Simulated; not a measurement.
# Te8Cu4Cl4, r2SCAN: a self-consistent calculation at fixed positions

Program: an electronic-structure code (development build), plane waves with its own PAW datasets. The cell is a slab in vacuum. It was generated, and needn't be a real material.

## Input

Lengths are in Å, energies in eV and positions fractional. Keys for the starting density, mixing and convergence are left out.

```yaml
crystal:
  lattice:
    - [8.188885, 0.0, 0.0]
    - [-3.394644, -10.737947, 0.0]
    - [0.0, 0.0, 21.54999334]
  atoms:
    - { symbol: Te, position: [0.940547, 0.354264, 0.43510819] }
    - { symbol: Te, position: [0.564971, 0.120663, 0.55080317] }
    - { symbol: Te, position: [0.080674, 0.637166, 0.53458896] }
    - { symbol: Te, position: [0.443887, 0.855468, 0.41709599] }
    - { symbol: Cu, position: [0.081063, 0.235406, 0.51714643] }
    - { symbol: Cu, position: [0.421009, 0.253388, 0.40478511] }
    - { symbol: Cu, position: [0.920639, 0.7501, 0.45438048] }
    - { symbol: Cu, position: [0.603305, 0.734515, 0.56926718] }
    - { symbol: Te, position: [0.642439, 0.359334, 0.49171697] }
    - { symbol: Te, position: [0.894965, 0.112171, 0.60556832] }
    - { symbol: Te, position: [0.374442, 0.632789, 0.48730174] }
    - { symbol: Te, position: [0.147533, 0.847751, 0.60087866] }
    - { symbol: Cl, position: [0.2125, 0.104453, 0.46345071] }
    - { symbol: Cl, position: [0.307097, 0.366588, 0.57845007] }
    - { symbol: Cl, position: [0.791972, 0.869545, 0.51071944] }
    - { symbol: Cl, position: [0.709113, 0.628641, 0.39443168] }
kpoints:
  mp_grid: { grid: [3, 2, 1], shift: [0.0, 0.5, 0.0] }
magnetization:
  spin_polarized: false
scf:
  occupations: { method: fermi_dirac }
  lower_state_search: "off"
hamiltonian:
  pseudopotentials: { kind: paw }
  xc: r2scan
efield:
  axis: 3
  dipole_correction: true
basis:
  ecutwfc: 500
```

## Result

- Free energy: -86814.7083 eV per cell, -5425.9193 eV per atom (its zero depends on the PAW datasets)
- Energy extrapolated to zero smearing: -86814.4437 eV per cell
- Valence electrons: 232
- k-points at the start of the run: 3
- Spin: not polarised

Electrons near each atom are the smooth valence density's integral over a sphere (radii in Å: Te 1.40, Cu 1.40, Cl 1.28). The spheres may overlap, only waves up to 11 Å⁻¹ are summed, and the values aren't ionic charges.

| Atom | Electrons |
|---|---|
| Te 1 | 14.03 |
| Te 2 | 13.86 |
| Te 3 | 14.10 |
| Te 4 | 13.90 |
| Cu 5 | 18.39 |
| Cu 6 | 18.10 |
| Cu 7 | 18.32 |
| Cu 8 | 18.25 |
| Te 9 | 13.99 |
| Te 10 | 13.93 |
| Te 11 | 14.06 |
| Te 12 | 14.00 |
| Cl 13 | 6.20 |
| Cl 14 | 6.17 |
| Cl 15 | 6.26 |
| Cl 16 | 6.18 |

Long-wave Fourier components of the smooth valence density, as the integral over the cell of the density times exp(-iG·r), in electrons:

| h k l | d, Å | Re | Im |
|---|---|---|---|
| 0 0 1 | 21.550 | -210 | 3.16 |
| 0 0 2 | 10.775 | 152 | -4.37 |
| 0 1 0 | 10.738 | 1.98 | 3.79 |
| 0 1 1 | 9.611 | -4.39 | 9.79 |
| 0 1 -1 | 9.611 | 6.93 | -16.8 |
| 1 0 0 | 7.808 | 1.05 | -0.36 |
| 0 1 2 | 7.606 | 0.11 | -18.0 |
| 0 1 -2 | 7.606 | -18.7 | 23.2 |
| 1 -1 0 | 7.477 | 4.95 | 0.74 |
| 1 0 1 | 7.341 | -2.44 | 13.2 |
| 1 0 -1 | 7.341 | -1.37 | -12.9 |
| 0 0 3 | 7.183 | -80.5 | 3.22 |
| 1 -1 1 | 7.064 | -19.1 | -0.95 |
| 1 -1 -1 | 7.064 | 11.3 | -2.27 |

This state isn't known to be the ground state.
